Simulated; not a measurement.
# Cu2Na2F6, r2SCAN +U: a self-consistent calculation at fixed positions

Program: an electronic-structure code (development build), plane waves with its own PAW datasets. The cell is a known structure type with other elements put in, at an estimated volume. It was generated, and needn't be a real material.

## Input

Lengths are in Å, energies in eV and positions fractional. Keys for the starting density, mixing and convergence are left out.

```yaml
crystal:
  lattice:
    - [3.070008, 0.0, 0.0]
    - [1.535004, -5.094081, 0.0]
    - [0.0, 0.0, -7.492911]
  symmetry: { detect: false, time_reversal: true }
  atoms:
    - { symbol: Cu, position: [0.0, 0.0, 0.0], spin: 1.0 }
    - { symbol: Cu, position: [0.0, 0.0, 0.5], spin: 1.0 }
    - { symbol: Na, position: [0.254, 0.492, 0.75] }
    - { symbol: Na, position: [0.746, 0.508, 0.25] }
    - { symbol: F, position: [0.9276, 0.1448, 0.75] }
    - { symbol: F, position: [0.0724, 0.8552, 0.25] }
    - { symbol: F, position: [0.6273, 0.7454, 0.9424] }
    - { symbol: F, position: [0.3727, 0.2546, 0.4424] }
    - { symbol: F, position: [0.3727, 0.2546, 0.0576] }
    - { symbol: F, position: [0.6273, 0.7454, 0.5576] }
kpoints:
  mp_grid: { grid: [6, 4, 3], shift: [0.5, 0.5, 0.5] }
magnetization:
  spin_polarized: true
  magnetic_field: -5.16
scf:
  occupations: { method: fermi_dirac }
  lower_state_search: standard
hamiltonian:
  pseudopotentials: { kind: paw }
  xc: r2scan
  hubbard:
    projectors: all-electron-ortho-atomic
    sites: [{ species: Cu, l: d, u_eff: 4.78 }]
basis:
  ecutwfc: 500
```

## Result

- Free energy: -21102.4025 eV per cell, -2110.2402 eV per atom (its zero depends on the PAW datasets)
- Energy extrapolated to zero smearing: -21102.4025 eV per cell
- Valence electrons: 98
- k-points at the start of the run: 36
- Spin: collinear
- Total spin moment of the cell: about 0.0 μB

Electrons near each atom are the smooth valence density's integral over a sphere (radii in Å: Cu 1.40, Na 1.40, F 0.96). The spheres may overlap, only waves up to 11 Å⁻¹ are summed, and the values aren't ionic charges. The spin moments are the program's own, from other spheres that don't overlap.

| Atom | Electrons | Spin moment, μB |
|---|---|---|
| Cu 1 | 18.55 | -0.86 |
| Cu 2 | 18.55 | 0.86 |
| Na 3 | 8.28 | 0.00 |
| Na 4 | 8.28 | 0.00 |
| F 5 | 6.75 | 0.00 |
| F 6 | 6.75 | 0.00 |
| F 7 | 6.75 | -0.02 |
| F 8 | 6.75 | 0.02 |
| F 9 | 6.75 | -0.02 |
| F 10 | 6.75 | 0.02 |

Long-wave Fourier components of the smooth valence density, as the integral over the cell of the density times exp(-iG·r), in electrons:

| h k l | d, Å | Re | Im |
|---|---|---|---|
| 0 1 0 | 5.094 | 25.3 | 0.00 |
| 0 1 1 | 4.213 | 1.72 | 0.00 |
| 0 1 -1 | 4.213 | -1.72 | 0.00 |
| 0 0 2 | 3.747 | 22.8 | 0.00 |
| 0 1 2 | 3.018 | 34.8 | 0.00 |
| 0 1 -2 | 3.018 | 34.8 | 0.00 |
| 1 0 0 | 2.939 | 22.5 | 0.00 |
| 1 1 0 | 2.939 | 22.5 | 0.00 |
| 1 0 1 | 2.736 | 2.92 | 0.00 |
| 1 0 -1 | 2.736 | -2.92 | 0.00 |
| 1 1 1 | 2.736 | -2.92 | 0.00 |
| 1 1 -1 | 2.736 | 2.92 | 0.00 |
| 0 2 0 | 2.547 | 16.4 | 0.00 |
| 0 2 1 | 2.412 | 8.36 | 0.00 |

This state isn't known to be the ground state.
